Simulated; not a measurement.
# Sr2Cu3Se2F2, PBE: a self-consistent calculation at fixed positions

Program: an electronic-structure code (development build), plane waves with its own PAW datasets. The cell is a known structure type with other elements put in, then strained and with its atoms displaced. It was generated, and needn't be a real material.

## Input

Lengths are in Å, energies in eV and positions fractional. Keys for the starting density, mixing and convergence are left out.

```yaml
crystal:
  lattice:
    - [0.041756, 4.014466, -0.052194]
    - [3.92892, 0.041756, 0.030874]
    - [1.913598, 2.149392, -8.939999]
  atoms:
    - { symbol: Sr, position: [0.548162, 0.525188, 0.822217] }
    - { symbol: Sr, position: [0.434534, 0.360092, 0.208254] }
    - { symbol: Cu, position: [0.051949, 0.022199, 0.008668] }
    - { symbol: Se, position: [0.202487, 0.211934, 0.686639] }
    - { symbol: Se, position: [0.785936, 0.862373, 0.330299] }
    - { symbol: Cu, position: [0.281293, 0.713507, 0.475996] }
    - { symbol: Cu, position: [0.777231, 0.281698, 0.488375] }
    - { symbol: F, position: [0.995938, 0.566631, 0.980787] }
    - { symbol: F, position: [0.487618, 0.066666, 0.000596] }
kpoints:
  mp_grid: { grid: [5, 5, 2], shift: [0.5, 0.0, 0.0] }
magnetization:
  spin_polarized: false
scf:
  occupations: { method: fermi_dirac }
  lower_state_search: "off"
hamiltonian:
  pseudopotentials: { kind: paw }
  xc: pbe
basis:
  ecutwfc: 420
```

## Result

- Free energy: -39521.6183 eV per cell, -4391.2909 eV per atom (its zero depends on the PAW datasets)
- Energy extrapolated to zero smearing: -39521.5692 eV per cell
- Valence electrons: 123
- k-points at the start of the run: 26
- Spin: not polarised

Electrons near each atom are the smooth valence density's integral over a sphere (radii in Å: Sr 1.40, Cu 1.40, Se 1.40, F 0.96). The spheres may overlap, only waves up to 11 Å⁻¹ are summed, and the values aren't ionic charges.

| Atom | Electrons |
|---|---|
| Sr 1 | 8.35 |
| Sr 2 | 8.27 |
| Cu 3 | 19.37 |
| Se 4 | 15.24 |
| Se 5 | 15.46 |
| Cu 6 | 18.80 |
| Cu 7 | 18.62 |
| F 8 | 6.77 |
| F 9 | 6.84 |

Long-wave Fourier components of the smooth valence density, as its integral over the cell times exp(-iG·r), in electrons:

| h k l | d, Å | Re | Im |
|---|---|---|---|
| 0 0 1 | 8.926 | -11.7 | -4.17 |
| 0 0 2 | 4.463 | 34.8 | 10.7 |
| 1 0 1 | 3.938 | 25.3 | -5.43 |
| 1 0 0 | 3.893 | 10.1 | -5.82 |
| 0 1 0 | 3.849 | 10.4 | -8.77 |
| 0 1 1 | 3.823 | 29.0 | -9.45 |
| 1 0 2 | 3.369 | -0.63 | -4.45 |
| 0 1 -1 | 3.303 | -0.54 | 3.75 |
| 1 0 -1 | 3.286 | -6.49 | -7.52 |
| 0 1 2 | 3.254 | -12.1 | 0.86 |
| 0 0 3 | 2.975 | 10.7 | -11.1 |
| 1 1 1 | 2.837 | 1.37 | -4.56 |
| 1 -1 0 | 2.777 | 5.14 | 0.98 |
| 1 1 2 | 2.710 | 27.3 | -3.16 |

This state isn't known to be the ground state.
